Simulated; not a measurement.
# F6CdTi, r2SCAN: a self-consistent calculation at fixed positions

Program: an electronic-structure code (development build), plane waves with its own PAW datasets. The cell matches entry 1527894 of the Crystallography Open Database, at 1.043 times its volume per atom.

## Input

Lengths are in Å, energies in eV and positions fractional. Keys for the starting density, mixing and convergence are left out.

```yaml
crystal:
  lattice:
    - [2.71789622, 1.56917941, 4.796884]
    - [-2.71789622, 1.56917941, 4.796884]
    - [0.0, -3.13835882, 4.796884]
  atoms:
    - { symbol: F, position: [0.385, 0.785, 0.04] }
    - { symbol: F, position: [0.04, 0.385, 0.785] }
    - { symbol: F, position: [0.785, 0.04, 0.385] }
    - { symbol: F, position: [0.615, 0.215, 0.96] }
    - { symbol: F, position: [0.96, 0.615, 0.215] }
    - { symbol: F, position: [0.215, 0.96, 0.615] }
    - { symbol: Cd, position: [0.0, 0.0, 0.0] }
    - { symbol: Ti, position: [0.5, 0.5, 0.5] }
kpoints:
  mp_grid: { grid: [4, 4, 4], shift: [0.0, 0.0, 0.0] }
magnetization:
  spin_polarized: false
scf:
  occupations: { method: fermi_dirac, width: 0.0339 }
  lower_state_search: "off"
hamiltonian:
  pseudopotentials: { kind: paw }
  xc: r2scan
total_charge: -2
basis:
  ecutwfc: 500
```

## Result

- Free energy: -15619.1640 eV per cell, -1952.3955 eV per atom (its zero depends on the PAW datasets)
- Energy extrapolated to zero smearing: -15619.1231 eV per cell
- Valence electrons: 76
- k-points at the start of the run: 14
- Spin: not polarised

Electrons near each atom are the smooth valence density's integral over a sphere (radii in Å: F 0.96, Cd 1.40, Ti 1.40). The spheres may overlap, only waves up to 11 Å⁻¹ are summed, and the values aren't ionic charges.

| Atom | Electrons |
|---|---|
| F 1 | 6.81 |
| F 2 | 6.81 |
| F 3 | 6.81 |
| F 4 | 6.81 |
| F 5 | 6.81 |
| F 6 | 6.81 |
| Cd 7 | 20.30 |
| Ti 8 | 10.41 |

Long-wave Fourier components of the smooth valence density, as its integral over the cell times exp(-iG·r), in electrons:

| h k l | d, Å | Re | Im |
|---|---|---|---|
| 1 1 1 | 4.797 | 17.0 | 0.00 |
| 0 1 0 | 4.474 | 12.9 | 0.00 |
| 1 0 0 | 4.474 | 12.9 | 0.00 |
| 0 0 1 | 4.474 | 12.9 | 0.00 |
| 1 1 0 | 3.939 | 24.6 | 0.00 |
| 0 1 1 | 3.939 | 24.6 | 0.00 |
| 1 0 1 | 3.939 | 24.6 | 0.00 |
| 1 2 1 | 2.858 | 22.1 | 0.00 |
| 2 1 1 | 2.858 | 22.1 | 0.00 |
| 1 1 2 | 2.858 | 22.1 | 0.00 |
| 0 1 -1 | 2.718 | 4.67 | 0.00 |
| 1 0 -1 | 2.718 | 4.67 | 0.00 |
| 1 -1 0 | 2.718 | 4.67 | 0.00 |
| 2 2 1 | 2.456 | 1.30 | 0.00 |

This state isn't known to be the ground state.
